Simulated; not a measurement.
# WC, r2SCAN: a self-consistent calculation at fixed positions

Program: an electronic-structure code (development build), plane waves with its own PAW datasets. The cell matches entry 2102268 of the Crystallography Open Database, at 1.048 times its volume per atom.

## Input

Lengths are in Å, energies in eV and positions fractional. Keys for the starting density, mixing and convergence are left out.

```yaml
crystal:
  lattice:
    - [2.944501, 0.0, 0.0]
    - [-1.472251, 2.550015, 0.0]
    - [0.0, 0.0, 2.875542]
  atoms:
    - { symbol: W, position: [0.0, 0.0, 0.0] }
    - { symbol: C, position: [0.66667, 0.33333, 0.5] }
kpoints:
  mp_grid: { grid: [7, 7, 6], shift: [0.0, 0.0, 0.0] }
magnetization:
  spin_polarized: false
scf:
  occupations: { method: fermi_dirac }
  lower_state_search: "off"
hamiltonian:
  pseudopotentials: { kind: paw }
  xc: r2scan
basis:
  ecutwfc: 500
```

## Result

- Free energy: -10649.2879 eV per cell, -5324.6439 eV per atom (its zero depends on the PAW datasets)
- Energy extrapolated to zero smearing: -10649.2820 eV per cell
- Valence electrons: 18
- k-points at the start of the run: 32
- Spin: not polarised

Electrons near each atom are the smooth valence density's integral over a sphere (radii in Å: W 1.40, C 1.06). The spheres may overlap, only waves up to 11 Å⁻¹ are summed, and the values aren't ionic charges.

| Atom | Electrons |
|---|---|
| W 1 | 12.81 |
| C 2 | 4.03 |

Long-wave Fourier components of the smooth valence density, as its integral over the cell times exp(-iG·r), in electrons:

| h k l | d, Å | Re | Im |
|---|---|---|---|
| 0 0 1 | 2.876 | 4.69 | 0.00 |
| 0 1 0 | 2.550 | 4.94 | -1.65 |
| 1 0 0 | 2.550 | 4.94 | 1.65 |
| 1 -1 0 | 2.550 | 4.94 | -1.65 |
| 0 1 1 | 1.908 | 4.03 | 0.95 |
| 0 1 -1 | 1.908 | 4.03 | 0.95 |
| 1 0 1 | 1.908 | 4.03 | -0.95 |
| 1 0 -1 | 1.908 | 4.03 | -0.95 |
| 1 -1 1 | 1.908 | 4.03 | 0.95 |
| 1 -1 -1 | 1.908 | 4.03 | 0.95 |
| 1 1 0 | 1.472 | 2.15 | 0.00 |
| 1 -2 0 | 1.472 | 2.15 | 0.00 |
| 2 -1 0 | 1.472 | 2.15 | 0.00 |
| 0 0 2 | 1.438 | 1.97 | 0.00 |

This state isn't known to be the ground state.
